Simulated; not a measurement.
# PbBaGaBe, PBE: a self-consistent calculation at fixed positions

Program: an electronic-structure code (development build), plane waves with its own PAW datasets. The cell is a known structure type with other elements put in, then strained and with its atoms displaced. It was generated, and needn't be a real material.

## Input

Lengths are in Å, energies in eV and positions fractional. Keys for the starting density, mixing and convergence are left out.

```yaml
crystal:
  lattice:
    - [2.28366, 3.909212, 0.053646]
    - [-2.280157, 3.90719, 0.067947]
    - [-0.017122, 0.084051, 5.494514]
  atoms:
    - { symbol: Pb, position: [0.350038, 0.32446, 0.449829] }
    - { symbol: Ba, position: [0.002432, 0.995295, 0.999729] }
    - { symbol: Ga, position: [0.663334, 0.658327, 0.540397] }
    - { symbol: Be, position: [0.667482, 0.673784, 0.877397] }
kpoints:
  mp_grid: { grid: [5, 5, 4], shift: [0.5, 0.0, 0.5] }
magnetization:
  spin_polarized: false
scf:
  occupations: { method: fermi_dirac }
  lower_state_search: "off"
hamiltonian:
  pseudopotentials: { kind: paw }
  xc: pbe
basis:
  ecutwfc: 420
```

## Result

- Free energy: -21729.1378 eV per cell, -5432.2845 eV per atom (its zero depends on the PAW datasets)
- Energy extrapolated to zero smearing: -21729.1022 eV per cell
- Valence electrons: 39
- k-points at the start of the run: 50
- Spin: not polarised

Electrons near each atom are the smooth valence density's integral over a sphere (radii in Å: Pb 1.40, Ba 1.40, Ga 1.40, Be 1.31). The spheres may overlap, only waves up to 11 Å⁻¹ are summed, and the values aren't ionic charges.

| Atom | Electrons |
|---|---|
| Pb 1 | 12.18 |
| Ba 2 | 7.50 |
| Ga 3 | 12.37 |
| Be 4 | 2.21 |

Long-wave Fourier components of the smooth valence density, as its integral over the cell times exp(-iG·r), in electrons:

| h k l | d, Å | Re | Im |
|---|---|---|---|
| 0 0 1 | 5.492 | -13.8 | 0.37 |
| 1 0 0 | 3.943 | -6.40 | 2.01 |
| 0 1 0 | 3.939 | -5.35 | 1.28 |
| 1 1 0 | 3.907 | -4.36 | -1.70 |
| 0 1 1 | 3.233 | 7.40 | -0.68 |
| 1 1 1 | 3.231 | 15.9 | 0.91 |
| 1 0 1 | 3.218 | 8.33 | -1.27 |
| 1 0 -1 | 3.188 | 17.1 | -1.29 |
| 0 1 -1 | 3.170 | 16.4 | 0.04 |
| 1 1 -1 | 3.138 | 6.06 | 1.29 |
| 0 0 2 | 2.746 | 15.7 | 0.15 |
| 1 -1 0 | 2.282 | 14.7 | -1.15 |
| 1 1 2 | 2.280 | -9.09 | -1.94 |
| 0 1 2 | 2.275 | 2.06 | 2.32 |

This state isn't known to be the ground state.
